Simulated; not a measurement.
# O6F2K6C2, a composed functional: a self-consistent calculation at fixed positions

Program: an electronic-structure code (development build), plane waves with its own PAW datasets. The cell matches entry 7222940 of the Crystallography Open Database, at 1.043 times its volume per atom.

## Input

Lengths are in Å, energies in eV and positions fractional. Keys for the starting density, mixing and convergence are left out.

```yaml
crystal:
  lattice:
    - [3.761565, 2.171739, 5.541291]
    - [-3.761565, 2.171739, 5.541291]
    - [0.0, -4.343479, 5.541291]
  atoms:
    - { symbol: O, position: [0.9237, 0.75, 0.5763] }
    - { symbol: O, position: [0.5763, 0.9237, 0.75] }
    - { symbol: O, position: [0.75, 0.5763, 0.9237] }
    - { symbol: O, position: [0.0763, 0.25, 0.4237] }
    - { symbol: O, position: [0.4237, 0.0763, 0.25] }
    - { symbol: O, position: [0.25, 0.4237, 0.0763] }
    - { symbol: F, position: [0.0, 0.0, 0.0] }
    - { symbol: F, position: [0.5, 0.5, 0.5] }
    - { symbol: K, position: [0.3169, 0.75, 0.1831] }
    - { symbol: K, position: [0.1831, 0.3169, 0.75] }
    - { symbol: K, position: [0.75, 0.1831, 0.3169] }
    - { symbol: K, position: [0.6831, 0.25, 0.8169] }
    - { symbol: K, position: [0.8169, 0.6831, 0.25] }
    - { symbol: K, position: [0.25, 0.8169, 0.6831] }
    - { symbol: C, position: [0.75, 0.75, 0.75] }
    - { symbol: C, position: [0.25, 0.25, 0.25] }
kpoints:
  mp_grid: { grid: [3, 3, 3], shift: [0.5, 0.5, 0.5] }
magnetization:
  spin_polarized: false
scf:
  occupations: { method: fermi_dirac, width: 0.0308 }
  lower_state_search: "off"
hamiltonian:
  pseudopotentials: { kind: paw }
  xc: { exchange: { slater: 0.24, rpw86: 0.76 }, correlation: pbe }
basis:
  ecutwfc: 420
```

## Result

- Free energy: -14748.9876 eV per cell, -921.8117 eV per atom (its zero depends on the PAW datasets)
- Energy extrapolated to zero smearing: -14748.9876 eV per cell
- Valence electrons: 112
- k-points at the start of the run: 6
- Spin: not polarised

Electrons near each atom are the smooth valence density's integral over a sphere (radii in Å: O 0.95, F 0.96, K 1.40, C 1.06). The spheres may overlap, only waves up to 11 Å⁻¹ are summed, and the values aren't ionic charges.

| Atom | Electrons |
|---|---|
| O 1 | 5.89 |
| O 2 | 5.89 |
| O 3 | 5.89 |
| O 4 | 5.89 |
| O 5 | 5.89 |
| O 6 | 5.89 |
| F 7 | 6.68 |
| F 8 | 6.68 |
| K 9 | 7.86 |
| K 10 | 7.86 |
| K 11 | 7.86 |
| K 12 | 7.86 |
| K 13 | 7.86 |
| K 14 | 7.86 |
| C 15 | 5.75 |
| C 16 | 5.75 |

Long-wave Fourier components of the smooth valence density, as the integral over the cell of the density times exp(-iG·r), in electrons:

| h k l | d, Å | Re | Im |
|---|---|---|---|
| 0 1 1 | 5.128 | -2.55 | 0.00 |
| 1 0 1 | 5.128 | -2.55 | 0.00 |
| 1 1 0 | 5.128 | -2.55 | 0.00 |
| 0 1 -1 | 3.762 | 6.57 | 0.00 |
| 1 0 -1 | 3.762 | 6.57 | 0.00 |
| 1 -1 0 | 3.762 | 6.57 | 0.00 |
| 1 1 2 | 3.504 | 26.3 | 0.00 |
| 1 2 1 | 3.504 | 26.3 | 0.00 |
| 2 1 1 | 3.504 | 26.3 | 0.00 |
| 0 1 2 | 3.112 | 7.50 | 0.00 |
| 0 2 1 | 3.112 | -7.50 | 0.00 |
| 1 0 2 | 3.112 | -7.50 | 0.00 |
| 1 2 0 | 3.112 | 7.50 | 0.00 |
| 2 0 1 | 3.112 | 7.50 | 0.00 |

This state isn't known to be the ground state.
